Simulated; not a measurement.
# Te4Rb4V2, a composed functional: a self-consistent calculation at fixed positions

Program: an electronic-structure code (development build), plane waves with its own PAW datasets. The cell is a known structure type with other elements put in, then strained and with its atoms displaced. It was generated, and needn't be a real material.

## Input

Lengths are in Å, energies in eV and positions fractional. Keys for the starting density, mixing and convergence are left out.

```yaml
crystal:
  lattice:
    - [0.041544, -0.158227, 6.891104]
    - [7.818883, -0.095305, 0.045529]
    - [3.798107, 7.244234, -3.587562]
  atoms:
    - { symbol: Te, position: [0.885645, 0.290049, 0.782102] }
    - { symbol: Te, position: [0.092867, 0.711767, 0.193494] }
    - { symbol: Te, position: [0.593666, 0.077445, 0.220865] }
    - { symbol: Te, position: [0.388087, 0.89689, 0.785885] }
    - { symbol: Rb, position: [0.150861, 0.185895, 0.297345] }
    - { symbol: Rb, position: [0.852193, 0.807895, 0.708902] }
    - { symbol: Rb, position: [0.375238, 0.469115, 0.706766] }
    - { symbol: Rb, position: [0.657779, 0.512826, 0.300761] }
    - { symbol: V, position: [0.240577, 0.996132, 0.999919] }
    - { symbol: V, position: [0.758522, 0.993977, 0.011921] }
kpoints:
  mp_grid: { grid: [3, 3, 3], shift: [0.0, 0.0, 0.0] }
magnetization:
  spin_polarized: false
scf:
  occupations: { method: gaussian, width: 0.019 }
  lower_state_search: "off"
hamiltonian:
  pseudopotentials: { kind: paw }
  xc: { exchange: r2scan, correlation: pbe }
basis:
  ecutwfc: 500
```

## Result

- Free energy: -46928.3721 eV per cell, -4692.8372 eV per atom (its zero depends on the PAW datasets)
- Energy extrapolated to zero smearing: -46928.3721 eV per cell
- Valence electrons: 126
- k-points at the start of the run: 14
- Spin: not polarised

Electrons near each atom are the smooth valence density's integral over a sphere (radii in Å: Te 1.40, Rb 1.40, V 1.40). The spheres may overlap, only waves up to 11 Å⁻¹ are summed, and the values aren't ionic charges.

| Atom | Electrons |
|---|---|
| Te 1 | 14.21 |
| Te 2 | 14.25 |
| Te 3 | 14.20 |
| Te 4 | 14.17 |
| Rb 5 | 7.48 |
| Rb 6 | 7.48 |
| Rb 7 | 7.48 |
| Rb 8 | 7.48 |
| V 9 | 11.87 |
| V 10 | 11.86 |

Long-wave Fourier components of the smooth valence density, as its integral over the cell times exp(-iG·r), in electrons:

| h k l | d, Å | Re | Im |
|---|---|---|---|
| 0 0 1 | 7.205 | 29.0 | -0.14 |
| 0 1 0 | 6.942 | 31.6 | 2.00 |
| 0 1 1 | 6.802 | 29.5 | 1.20 |
| 1 0 -1 | 6.326 | 2.72 | -1.13 |
| 1 0 0 | 6.105 | 0.65 | 1.10 |
| 1 1 0 | 5.195 | 2.25 | -0.98 |
| 1 -1 -1 | 5.139 | 2.46 | -0.68 |
| 1 1 -1 | 4.319 | -23.3 | -3.37 |
| 1 -1 -2 | 4.220 | 25.5 | -0.28 |
| 1 -1 0 | 4.149 | -21.7 | -2.50 |
| 0 1 -1 | 4.138 | 23.3 | 5.51 |
| 1 1 1 | 4.117 | 26.4 | 6.43 |
| 0 1 2 | 4.049 | 23.4 | 0.74 |
| 1 0 -2 | 4.027 | 3.19 | 0.94 |

This state isn't known to be the ground state.
